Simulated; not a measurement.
# Be2Ga, r2SCAN: a self-consistent calculation at fixed positions

Program: an electronic-structure code (development build), plane waves with its own PAW datasets. The cell is a known structure type with other elements put in, then strained and with its atoms displaced. It was generated, and needn't be a real material.

## Input

Lengths are in Å, energies in eV and positions fractional. Keys for the starting density, mixing and convergence are left out.

```yaml
crystal:
  lattice:
    - [-0.031962, 2.464961, 2.387049]
    - [2.324185, 0.013023, 2.342064]
    - [2.360229, 2.456019, -0.023021]
  atoms:
    - { symbol: Be, position: [0.225656, 0.230301, 0.269917] }
    - { symbol: Be, position: [0.740993, 0.744766, 0.770621] }
    - { symbol: Ga, position: [0.044838, 0.9837, 0.03266] }
kpoints:
  mp_grid: { grid: [6, 7, 6], shift: [0.0, 0.5, 0.5] }
magnetization:
  spin_polarized: false
scf:
  occupations: { method: cold, width: 0.0117 }
  lower_state_search: "off"
hamiltonian:
  pseudopotentials: { kind: paw }
  xc: r2scan
basis:
  ecutwfc: 500
```

## Result

- Free energy: -3973.8910 eV per cell, -1324.6303 eV per atom (its zero depends on the PAW datasets)
- Energy extrapolated to zero smearing: -3973.8910 eV per cell
- Valence electrons: 17
- k-points at the start of the run: 126
- Spin: not polarised

Electrons near each atom are the smooth valence density's integral over a sphere (radii in Å: Be 1.31, Ga 1.40). The spheres may overlap, only waves up to 11 Å⁻¹ are summed, and the values aren't ionic charges.

| Atom | Electrons |
|---|---|
| Be 1 | 2.95 |
| Be 2 | 2.83 |
| Ga 3 | 13.30 |

Long-wave Fourier components of the smooth valence density, as its integral over the cell times exp(-iG·r), in electrons:

| h k l | d, Å | Re | Im |
|---|---|---|---|
| 1 0 0 | 2.799 | 8.49 | -2.47 |
| 0 0 1 | 2.786 | 8.57 | -1.79 |
| 1 1 1 | 2.748 | 7.90 | -3.30 |
| 0 1 0 | 2.728 | 8.63 | 0.88 |
| 1 0 1 | 2.454 | 6.46 | -3.81 |
| 1 1 0 | 2.375 | 7.21 | -1.55 |
| 0 1 1 | 2.357 | 7.26 | -0.79 |
| 2 1 1 | 1.714 | 4.60 | -3.71 |
| 1 1 2 | 1.702 | 4.82 | -3.29 |
| 0 1 -1 | 1.699 | 5.58 | 1.78 |
| 1 -1 0 | 1.698 | 5.42 | -2.23 |
| 1 0 -1 | 1.698 | 5.83 | -0.47 |
| 1 2 1 | 1.650 | 5.42 | -1.63 |
| 2 0 1 | 1.477 | 3.69 | -3.60 |

This state isn't known to be the ground state.
